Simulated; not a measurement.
# Tb2Ru2As2O2, r2SCAN: a self-consistent calculation at fixed positions

Program: an electronic-structure code (development build), plane waves with its own PAW datasets. The cell matches entry 4329930 of the Crystallography Open Database, at 1.040 times its volume per atom.

## Input

Lengths are in Å, energies in eV and positions fractional. Keys for the starting density, mixing and convergence are left out.

```yaml
crystal:
  lattice:
    - [4.077795, 0.0, 0.0]
    - [0.0, 4.077795, 0.0]
    - [0.0, 0.0, 8.176073]
  atoms:
    - { symbol: Tb, position: [0.25, 0.25, 0.13338] }
    - { symbol: Tb, position: [0.75, 0.75, 0.86662] }
    - { symbol: Ru, position: [0.75, 0.25, 0.5] }
    - { symbol: Ru, position: [0.25, 0.75, 0.5] }
    - { symbol: As, position: [0.25, 0.25, 0.6664] }
    - { symbol: As, position: [0.75, 0.75, 0.3336] }
    - { symbol: O, position: [0.75, 0.25, 0.0] }
    - { symbol: O, position: [0.25, 0.75, 0.0] }
kpoints:
  mp_grid: { grid: [5, 5, 3], shift: [0.0, 0.0, 0.5] }
magnetization:
  spin_polarized: false
scf:
  occupations: { method: gaussian, width: 0.0111 }
  lower_state_search: standard
hamiltonian:
  pseudopotentials: { kind: paw }
  xc: r2scan
basis:
  ecutwfc: 500
```

## Result

- Free energy: -42560.8109 eV per cell, -5320.1014 eV per atom (its zero depends on the PAW datasets)
- Energy extrapolated to zero smearing: -42560.8106 eV per cell
- Valence electrons: 112
- k-points at the start of the run: 38 (the crystal's symmetry wasn't imposed)
- Spin: not polarised

Electrons near each atom are the smooth valence density's integral over a sphere (radii in Å: Tb 1.40, Ru 1.40, As 1.40, O 0.95). The spheres may overlap, only waves up to 11 Å⁻¹ are summed, and the values aren't ionic charges.

| Atom | Electrons |
|---|---|
| Tb 1 | 16.78 |
| Tb 2 | 16.78 |
| Ru 3 | 15.35 |
| Ru 4 | 15.35 |
| As 5 | 14.46 |
| As 6 | 14.46 |
| O 7 | 5.73 |
| O 8 | 5.73 |

Long-wave Fourier components of the smooth valence density, as the integral over the cell of the density times exp(-iG·r), in electrons:

| h k l | d, Å | Re | Im |
|---|---|---|---|
| 0 0 1 | 8.176 | -8.90 | 0.00 |
| 0 0 2 | 4.088 | 19.9 | 0.00 |
| 0 1 1 | 3.649 | -0.06 | 0.01 |
| 0 1 -1 | 3.649 | 0.06 | -0.01 |
| 1 0 1 | 3.649 | -0.06 | 0.01 |
| 1 0 -1 | 3.649 | 0.06 | -0.01 |
| 0 1 2 | 2.887 | -39.3 | 0.01 |
| 0 1 -2 | 2.887 | 39.3 | -0.01 |
| 1 0 2 | 2.887 | -39.3 | 0.01 |
| 1 0 -2 | 2.887 | 39.3 | -0.01 |
| 1 1 0 | 2.883 | -14.4 | 0.03 |
| 1 -1 0 | 2.883 | 14.4 | 0.00 |
| 0 0 3 | 2.725 | -7.51 | 0.00 |
| 1 1 1 | 2.719 | -13.9 | 0.02 |

This state isn't known to be the ground state. Spin polarisation was switched off, and a magnetic state may lie much lower.
